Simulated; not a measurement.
# Cr2O2Br2F, LDA with spin-orbit coupling: a self-consistent calculation at fixed positions

Program: an electronic-structure code (development build), plane waves with its own PAW datasets. The cell is a crystal's, with a point defect. It was generated, and needn't be a real material.

## Input

Lengths are in Å, energies in eV and positions fractional. Keys for the starting density, mixing and convergence are left out.

```yaml
crystal:
  lattice:
    - [3.906412, 0.086131, 0.011484]
    - [0.072062, 3.395463, -0.00731]
    - [0.024853, -0.018908, 8.553894]
  atoms:
    - { symbol: Cr, position: [0.283506, 0.274246, 0.099558] }
    - { symbol: Cr, position: [0.731362, 0.780051, 0.89375] }
    - { symbol: O, position: [0.213004, 0.722307, 0.984849] }
    - { symbol: O, position: [0.748916, 0.287139, 0.024801] }
    - { symbol: Br, position: [0.276335, 0.746798, 0.308452] }
    - { symbol: Br, position: [0.698647, 0.300301, 0.684906] }
    - { symbol: F, position: [0.279365, 0.484708, 0.599667] }
kpoints:
  mp_grid: { grid: [5, 5, 2], shift: [0.5, 0.5, 0.5] }
magnetization:
  noncollinear: true
  spin_orbit: true
scf:
  occupations: { method: gaussian, width: 0.0803 }
hamiltonian:
  pseudopotentials: { kind: paw_fr }
  xc: lda
basis:
  ecutwfc: 420
```

## Result

- Free energy: -13936.2053 eV per cell, -1990.8865 eV per atom (its zero depends on the PAW datasets)
- Energy extrapolated to zero smearing: -13936.1871 eV per cell
- Valence electrons: 61
- k-points at the start of the run: 25
- Spin: spinor wavefunctions, with every site's spin moment under 0.01 μB

Electrons near each atom are the smooth valence density's integral over a sphere (radii in Å: Cr 1.40, O 0.95, Br 1.40, F 0.96). The spheres may overlap, only waves up to 11 Å⁻¹ are summed, and the values aren't ionic charges.

| Atom | Electrons |
|---|---|
| Cr 1 | 13.97 |
| Cr 2 | 13.60 |
| O 3 | 5.66 |
| O 4 | 5.64 |
| Br 5 | 6.09 |
| Br 6 | 6.30 |
| F 7 | 6.66 |

Long-wave Fourier components of the smooth valence density, as its integral over the cell times exp(-iG·r), in electrons:

| h k l | d, Å | Re | Im |
|---|---|---|---|
| 0 0 1 | 8.554 | 22.2 | 3.94 |
| 0 0 2 | 4.277 | 11.6 | -6.39 |
| 1 0 0 | 3.904 | -5.37 | -5.83 |
| 1 0 1 | 3.559 | -14.3 | 4.17 |
| 1 0 -1 | 3.543 | 14.0 | 5.02 |
| 0 1 0 | 3.393 | -8.39 | -0.24 |
| 0 1 -1 | 3.159 | 9.91 | 2.19 |
| 0 1 1 | 3.149 | -3.44 | -1.72 |
| 1 0 2 | 2.892 | -15.9 | 0.03 |
| 1 0 -2 | 2.875 | 17.3 | -4.26 |
| 0 0 3 | 2.851 | 7.51 | 4.20 |
| 0 1 -2 | 2.664 | 18.8 | -9.11 |
| 0 1 2 | 2.652 | -24.1 | 7.11 |
| 1 1 0 | 2.618 | -4.21 | 8.99 |

A later search on this cell and these settings reached a lower state, so the state above isn't the ground state.
